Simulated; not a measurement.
# Ca2CuCl3, PBE: a self-consistent calculation at fixed positions

Program: an electronic-structure code (development build), plane waves with its own PAW datasets. The cell is a known structure type with other elements put in, then strained and with its atoms displaced. It was generated, and needn't be a real material.

## Input

Lengths are in Å, energies in eV and positions fractional. Keys for the starting density, mixing and convergence are left out.

```yaml
crystal:
  lattice:
    - [0.00385, 0.028008, 3.809503]
    - [-0.007863, -4.456234, -0.032476]
    - [7.178565, 2.226846, -1.881285]
  atoms:
    - { symbol: Ca, position: [0.60788, 0.120385, 0.309358] }
    - { symbol: Ca, position: [0.305651, 0.884351, 0.718342] }
    - { symbol: Cu, position: [0.027273, 0.529522, 0.000923] }
    - { symbol: Cl, position: [0.874355, 0.362052, 0.694008] }
    - { symbol: Cl, position: [0.131641, 0.6652, 0.301421] }
    - { symbol: Cl, position: [0.946572, 0.00413, 0.999251] }
kpoints:
  mp_grid: { grid: [5, 4, 3], shift: [0.5, 0.0, 0.5] }
magnetization:
  spin_polarized: false
scf:
  occupations: { method: fermi_dirac }
  lower_state_search: "off"
hamiltonian:
  pseudopotentials: { kind: paw }
  xc: pbe
basis:
  ecutwfc: 420
```

## Result

- Free energy: -13502.9328 eV per cell, -2250.4888 eV per atom (its zero depends on the PAW datasets)
- Energy extrapolated to zero smearing: -13502.8874 eV per cell
- Valence electrons: 60
- k-points at the start of the run: 31
- Spin: not polarised

Electrons near each atom are the smooth valence density's integral over a sphere (radii in Å: Ca 1.40, Cu 1.40, Cl 1.28). The spheres may overlap, only waves up to 11 Å⁻¹ are summed, and the values aren't ionic charges.

| Atom | Electrons |
|---|---|
| Ca 1 | 8.50 |
| Ca 2 | 8.51 |
| Cu 3 | 19.08 |
| Cl 4 | 6.36 |
| Cl 5 | 6.37 |
| Cl 6 | 6.45 |

Long-wave Fourier components of the smooth valence density, as its integral over the cell times exp(-iG·r), in electrons:

| h k l | d, Å | Re | Im |
|---|---|---|---|
| 0 0 1 | 7.176 | 15.3 | 0.30 |
| 0 1 -1 | 4.260 | -10.8 | 3.82 |
| 0 1 0 | 4.251 | -6.48 | 3.28 |
| 1 0 0 | 3.683 | 18.4 | -3.42 |
| 1 0 -1 | 3.680 | 16.1 | -4.17 |
| 0 0 2 | 3.588 | 2.71 | 1.56 |
| 0 1 -2 | 3.266 | -15.3 | -0.30 |
| 0 1 1 | 3.255 | -13.7 | 3.30 |
| 1 0 1 | 2.983 | 21.5 | 0.57 |
| 1 0 -2 | 2.977 | 20.0 | 3.64 |
| 1 -1 0 | 2.917 | -28.1 | -2.47 |
| 1 1 -1 | 2.875 | -26.7 | 3.09 |
| 1 -1 1 | 2.706 | -5.07 | 2.03 |
| 1 -1 -1 | 2.698 | -7.50 | 1.19 |

This state isn't known to be the ground state.
